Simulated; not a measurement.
# Ga2Fe2N2As2, LDA with spin-orbit coupling: a self-consistent calculation at fixed positions

Program: an electronic-structure code (development build), plane waves with its own PAW datasets. The cell is a known structure type with other elements put in, then strained and with its atoms displaced. It was generated, and needn't be a real material.

## Input

Lengths are in Å, energies in eV and positions fractional. Keys for the starting density, mixing and convergence are left out.

```yaml
crystal:
  lattice:
    - [3.710703, 0.069509, -0.020566]
    - [0.069509, 3.861956, 0.040978]
    - [-0.044357, 0.088384, 8.244089]
  atoms:
    - { symbol: Ga, position: [0.260532, 0.237449, 0.135998] }
    - { symbol: Ga, position: [0.729911, 0.73792, 0.873734] }
    - { symbol: Fe, position: [0.750035, 0.221993, 0.49269], spin: 4, spin_axis: [0.44422, 0.01804, 0.89573] }
    - { symbol: Fe, position: [0.269509, 0.733942, 0.503623], spin: 4, spin_axis: [0.45001, -0.00121, -0.89302] }
    - { symbol: "N", position: [0.758954, 0.253346, 0.998808] }
    - { symbol: "N", position: [0.232495, 0.7471, 0.008604] }
    - { symbol: As, position: [0.262959, 0.263484, 0.658146] }
    - { symbol: As, position: [0.741702, 0.764326, 0.340301] }
kpoints:
  mp_grid: { grid: [5, 5, 3], shift: [0.0, 0.0, 0.5] }
magnetization:
  noncollinear: true
  spin_orbit: true
scf:
  occupations: { method: cold, width: 0.0101 }
hamiltonian:
  pseudopotentials: { kind: paw_fr }
  xc: lda
basis:
  ecutwfc: 420
```

## Result

- Free energy: -26545.5384 eV per cell, -3318.1923 eV per atom (its zero depends on the PAW datasets)
- Energy extrapolated to zero smearing: -26545.5385 eV per cell
- Valence electrons: 98
- k-points at the start of the run: 75
- Spin: spinor wavefunctions
- Total spin moment of the cell: about (0.3, 0.5, -0.1) μB

Electrons near each atom are the smooth valence density's integral over a sphere (radii in Å: Ga 1.40, Fe 1.40, N 1.02, As 1.40). The spheres may overlap, only waves up to 11 Å⁻¹ are summed, and the values aren't ionic charges. The spin moments are the program's own, under a smooth weight round each atom that overlaps its neighbours', so an atom can show some of a neighbour's spin and they needn't add up to the total.

| Atom | Electrons | Spin moment (x, y, z), μB |
|---|---|---|
| Ga 1 | 11.95 | 0.01, 0.01, -0.01 |
| Ga 2 | 11.97 | 0.00, 0.01, 0.01 |
| Fe 3 | 16.20 | -0.17, 0.04, 0.70 |
| Fe 4 | 16.21 | 0.45, 0.27, -0.77 |
| N 5 | 4.58 | 0.04, 0.07, -0.01 |
| N 6 | 4.58 | 0.03, 0.06, 0.03 |
| As 7 | 14.45 | 0.00, 0.00, -0.01 |
| As 8 | 14.50 | 0.00, 0.00, 0.00 |

Long-wave Fourier components of the smooth valence density, as its integral over the cell times exp(-iG·r), in electrons:

| h k l | d, Å | Re | Im |
|---|---|---|---|
| 0 0 1 | 8.242 | -19.5 | -1.15 |
| 0 0 2 | 4.121 | 23.2 | 0.23 |
| 0 1 0 | 3.859 | 0.91 | 0.12 |
| 1 0 0 | 3.709 | -4.36 | 0.08 |
| 0 1 1 | 3.525 | 2.57 | -2.46 |
| 0 1 -1 | 3.466 | -4.73 | 3.20 |
| 1 0 -1 | 3.397 | -3.17 | 1.09 |
| 1 0 1 | 3.368 | 6.42 | -0.30 |
| 0 1 2 | 2.848 | -32.5 | 1.48 |
| 0 1 -2 | 2.787 | 33.2 | 0.57 |
| 1 0 -2 | 2.773 | 36.0 | 1.21 |
| 0 0 3 | 2.747 | -10.2 | 0.33 |
| 1 0 2 | 2.741 | -36.2 | 0.71 |
| 1 1 0 | 2.725 | -8.00 | 1.93 |

This state isn't known to be the ground state.
